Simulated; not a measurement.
# Zn, a composed functional: a self-consistent calculation at fixed positions

Program: an electronic-structure code (development build), plane waves with its own PAW datasets. The system is an isolated atom, molecule or cluster in a periodic box.

## Input

Lengths are in Å, energies in eV and positions fractional. Keys for the starting density, mixing and convergence are left out.

```yaml
crystal:
  lattice:
    - [11.285452, 0.0, 0.0]
    - [0.0, 9.898365, 0.0]
    - [0.0, 0.0, 9.682593]
  atoms:
    - { symbol: Zn, position: [0.453339, 0.893612, 0.734498] }
kpoints:
  mp_grid: { grid: [1, 1, 1], shift: [0.0, 0.0, 0.0] }
magnetization:
  spin_polarized: false
scf:
  occupations: { method: fermi_dirac, width: 0.0498 }
  lower_state_search: "off"
hamiltonian:
  pseudopotentials: { kind: paw }
  xc: { exchange: r2scan, correlation: pbe }
basis:
  ecutwfc: 500
```

## Result

- Free energy: -3323.2850 eV per cell, -3323.2850 eV per atom (its zero depends on the PAW datasets)
- Energy extrapolated to zero smearing: -3323.2850 eV per cell
- Valence electrons: 12
- k-points at the start of the run: 1
- Spin: not polarised

Electrons near each atom are the smooth valence density's integral over a sphere (radii in Å: Zn 1.40). The spheres may overlap, only waves up to 11 Å⁻¹ are summed, and the values aren't ionic charges.

| Atom | Electrons |
|---|---|
| Zn 1 | 10.82 |

Long-wave Fourier components of the smooth valence density, as its integral over the cell times exp(-iG·r), in electrons:

| h k l | d, Å | Re | Im |
|---|---|---|---|
| 1 0 0 | 11.286 | -11.1 | -3.36 |
| 0 1 0 | 9.898 | 9.03 | 7.14 |
| 0 0 1 | 9.683 | -1.12 | 11.4 |
| 1 1 0 | 7.442 | -6.39 | -9.16 |
| 1 -1 0 | 7.442 | -10.4 | 4.09 |
| 1 0 1 | 7.349 | 4.24 | -10.3 |
| 1 0 -1 | 7.349 | -2.17 | 10.9 |
| 0 1 1 | 6.922 | -7.66 | 7.96 |
| 0 1 -1 | 6.922 | 5.97 | -9.30 |
| 1 1 1 | 5.900 | 9.36 | -5.26 |
| 1 1 -1 | 5.900 | -8.17 | 6.97 |
| 1 -1 1 | 5.900 | -2.95 | -10.3 |
| 1 -1 -1 | 5.900 | 4.89 | 9.56 |
| 2 0 0 | 5.643 | 8.86 | 5.89 |

This state isn't known to be the ground state.
